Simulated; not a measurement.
# CdN2Br2, PBE: a self-consistent calculation at fixed positions

Program: an electronic-structure code (development build), plane waves with its own PAW datasets. The cell matches entry 9008056 of the Crystallography Open Database, at 1.016 times its volume per atom.

## Input

Lengths are in Å, energies in eV and positions fractional. Keys for the starting density, mixing and convergence are left out.

```yaml
crystal:
  lattice:
    - [4.298198, 4.298198, 0.0]
    - [4.298198, -4.298198, 0.0]
    - [0.0, 0.0, -4.152411]
  atoms:
    - { symbol: Cd, position: [0.0, 0.0, 0.0] }
    - { symbol: "N", position: [0.25, 0.75, 0.0] }
    - { symbol: "N", position: [0.75, 0.25, 0.0] }
    - { symbol: Br, position: [0.233, 0.233, 0.5] }
    - { symbol: Br, position: [0.767, 0.767, 0.5] }
kpoints:
  mp_grid: { grid: [3, 3, 4], shift: [0.0, 0.0, 0.5] }
magnetization:
  spin_polarized: false
scf:
  occupations: { method: fermi_dirac }
  lower_state_search: "off"
hamiltonian:
  pseudopotentials: { kind: paw }
  xc: pbe
basis:
  ecutwfc: 420
```

## Result

- Free energy: -14577.5696 eV per cell, -2915.5139 eV per atom (its zero depends on the PAW datasets)
- Energy extrapolated to zero smearing: -14577.3150 eV per cell
- Valence electrons: 44
- k-points at the start of the run: 8
- Spin: not polarised

Electrons near each atom are the smooth valence density's integral over a sphere (radii in Å: Cd 1.40, N 1.02, Br 1.40). The spheres may overlap, only waves up to 11 Å⁻¹ are summed, and the values aren't ionic charges.

| Atom | Electrons |
|---|---|
| Cd 1 | 18.74 |
| N 2 | 4.16 |
| N 3 | 4.16 |
| Br 4 | 5.85 |
| Br 5 | 5.85 |

Long-wave Fourier components of the smooth valence density, as its integral over the cell times exp(-iG·r), in electrons:

| h k l | d, Å | Re | Im |
|---|---|---|---|
| 0 1 0 | 6.079 | 18.9 | 0.00 |
| 1 0 0 | 6.079 | 18.9 | 0.00 |
| 1 1 0 | 4.298 | 15.3 | 0.00 |
| 1 -1 0 | 4.298 | 16.9 | 0.00 |
| 0 0 1 | 4.152 | 15.0 | 0.00 |
| 0 1 1 | 3.429 | 13.7 | 0.00 |
| 0 1 -1 | 3.429 | 13.7 | 0.00 |
| 1 0 1 | 3.429 | 13.7 | 0.00 |
| 1 0 -1 | 3.429 | 13.7 | 0.00 |
| 0 2 0 | 3.039 | 1.58 | 0.00 |
| 2 0 0 | 3.039 | 1.58 | 0.00 |
| 1 1 1 | 2.986 | 25.2 | 0.00 |
| 1 1 -1 | 2.986 | 25.2 | 0.00 |
| 1 -1 1 | 2.986 | 1.52 | 0.00 |

This state isn't known to be the ground state.
